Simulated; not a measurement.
# Br6Pd2Cs2, r2SCAN: a self-consistent calculation at fixed positions

Program: an electronic-structure code (development build), plane waves with its own PAW datasets. The cell is a known structure type with other elements put in, at an estimated volume. It was generated, and needn't be a real material.

## Input

Lengths are in Å, energies in eV and positions fractional. Keys for the starting density, mixing and convergence are left out.

```yaml
crystal:
  lattice:
    - [7.408518, 0.0, 0.0]
    - [-3.704259, 6.415968, 0.0]
    - [0.0, 0.0, 6.093128]
  atoms:
    - { symbol: Br, position: [0.1611, 0.8389, 0.25] }
    - { symbol: Br, position: [0.3222, 0.1611, 0.75] }
    - { symbol: Br, position: [0.1611, 0.3222, 0.25] }
    - { symbol: Br, position: [0.8389, 0.1611, 0.75] }
    - { symbol: Br, position: [0.6778, 0.8389, 0.25] }
    - { symbol: Br, position: [0.8389, 0.6778, 0.75] }
    - { symbol: Pd, position: [0.0, 0.0, 0.0] }
    - { symbol: Pd, position: [0.0, 0.0, 0.5] }
    - { symbol: Cs, position: [0.3333, 0.6667, 0.75] }
    - { symbol: Cs, position: [0.6666, 0.3333, 0.25] }
kpoints:
  mp_grid: { grid: [3, 3, 3], shift: [0.0, 0.0, 0.5] }
magnetization:
  spin_polarized: false
scf:
  occupations: { method: gaussian, width: 0.0217 }
  lower_state_search: "off"
hamiltonian:
  pseudopotentials: { kind: paw }
  xc: r2scan
basis:
  ecutwfc: 500
```

## Result

- Free energy: -42110.2871 eV per cell, -4211.0287 eV per atom (its zero depends on the PAW datasets)
- Energy extrapolated to zero smearing: -42110.2862 eV per cell
- Valence electrons: 96
- k-points at the start of the run: 8
- Spin: not polarised

Electrons near each atom are the smooth valence density's integral over a sphere (radii in Å: Br 1.40, Pd 1.40, Cs 1.40). The spheres may overlap, only waves up to 11 Å⁻¹ are summed, and the values aren't ionic charges.

| Atom | Electrons |
|---|---|
| Br 1 | 6.15 |
| Br 2 | 6.15 |
| Br 3 | 6.15 |
| Br 4 | 6.15 |
| Br 5 | 6.15 |
| Br 6 | 6.15 |
| Pd 7 | 17.29 |
| Pd 8 | 17.29 |
| Cs 9 | 6.69 |
| Cs 10 | 6.69 |

Long-wave Fourier components of the smooth valence density, as its integral over the cell times exp(-iG·r), in electrons:

| h k l | d, Å | Re | Im |
|---|---|---|---|
| 0 1 0 | 6.416 | 32.7 | 0.00 |
| 1 0 0 | 6.416 | 32.7 | 0.00 |
| 1 -1 0 | 6.416 | 32.7 | 0.00 |
| 0 1 1 | 4.418 | -1.54 | 0.00 |
| 0 1 -1 | 4.418 | 1.54 | 0.00 |
| 1 0 1 | 4.418 | 1.54 | 0.00 |
| 1 0 -1 | 4.418 | -1.54 | 0.00 |
| 1 -1 1 | 4.418 | -1.54 | 0.00 |
| 1 -1 -1 | 4.418 | 1.54 | 0.00 |
| 1 1 0 | 3.704 | 27.1 | 0.00 |
| 1 -2 0 | 3.704 | 27.1 | 0.00 |
| 2 -1 0 | 3.704 | 27.1 | 0.01 |
| 0 2 0 | 3.208 | 11.4 | 0.00 |
| 2 0 0 | 3.208 | 11.4 | 0.00 |

This state isn't known to be the ground state.
